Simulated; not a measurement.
# Ni2F4, PBE +U with spin-orbit coupling: a self-consistent calculation at fixed positions

Program: an electronic-structure code (development build), plane waves with its own PAW datasets. The cell is a known structure type with other elements put in, at an estimated volume. It was generated, and needn't be a real material.

## Input

Lengths are in Å, energies in eV and positions fractional. Keys for the starting density, mixing and convergence are left out.

```yaml
crystal:
  lattice:
    - [4.72230597, 0.0, 0.0]
    - [0.0, 4.72230597, 0.0]
    - [0.0, 0.0, 3.10421575]
  atoms:
    - { symbol: Ni, position: [0.0, 0.0, 0.0] }
    - { symbol: Ni, position: [0.5, 0.5, 0.5] }
    - { symbol: F, position: [0.304, 0.304, 0.0] }
    - { symbol: F, position: [0.696, 0.696, 0.0] }
    - { symbol: F, position: [0.804, 0.196, 0.5] }
    - { symbol: F, position: [0.196, 0.804, 0.5] }
kpoints:
  mp_grid: { grid: [4, 4, 6], shift: [0.5, 0.5, 0.0] }
magnetization:
  noncollinear: true
  spin_orbit: true
scf:
  occupations: { method: fermi_dirac }
hamiltonian:
  pseudopotentials: { kind: paw_fr }
  xc: pbe
  hubbard:
    projectors: all-electron-ortho-atomic
    sites: [{ species: Ni, l: d, u: 3.27, j: 0.56 }]
basis:
  ecutwfc: 420
```

## Result

- Free energy: -14908.9496 eV per cell, -2484.8249 eV per atom (its zero depends on the PAW datasets)
- Energy extrapolated to zero smearing: -14908.9413 eV per cell
- Valence electrons: 64
- k-points at the start of the run: 12
- Spin: spinor wavefunctions, with every site's spin moment under 0.01 μB

Electrons near each atom are the smooth valence density's integral over a sphere (radii in Å: Ni 1.38, F 0.96). The spheres may overlap, only waves up to 11 Å⁻¹ are summed, and the values aren't ionic charges.

| Atom | Electrons |
|---|---|
| Ni 1 | 17.56 |
| Ni 2 | 17.56 |
| F 3 | 6.71 |
| F 4 | 6.71 |
| F 5 | 6.71 |
| F 6 | 6.71 |

Eigenvalues of the Hubbard occupation matrices (spin and orbital together):

- Ni 1 3d: 0.21 0.21 0.97 0.97 0.99 0.99 1.00 1.00 1.00 1.00
- Ni 2 3d: 0.21 0.21 0.97 0.97 0.99 0.99 1.00 1.00 1.00 1.00

Long-wave Fourier components of the smooth valence density, as its integral over the cell times exp(-iG·r), in electrons:

| h k l | d, Å | Re | Im |
|---|---|---|---|
| 1 1 0 | 3.339 | 30.5 | 0.00 |
| 1 -1 0 | 3.339 | 30.5 | 0.00 |
| 0 1 1 | 2.594 | 18.4 | 0.00 |
| 0 1 -1 | 2.594 | 18.4 | 0.00 |
| 1 0 1 | 2.594 | 18.4 | 0.00 |
| 1 0 -1 | 2.594 | 18.4 | 0.00 |
| 0 2 0 | 2.361 | 9.25 | 0.00 |
| 2 0 0 | 2.361 | 9.25 | 0.00 |
| 1 1 1 | 2.273 | -16.0 | 0.00 |
| 1 1 -1 | 2.273 | -16.0 | 0.00 |
| 1 -1 1 | 2.273 | 16.0 | 0.00 |
| 1 -1 -1 | 2.273 | 16.0 | 0.00 |
| 1 2 0 | 2.112 | 9.98 | 0.00 |
| 1 -2 0 | 2.112 | -9.98 | 0.00 |

A later search on this cell and these settings reached a state 576 meV per atom lower, so the state above isn't the ground state.
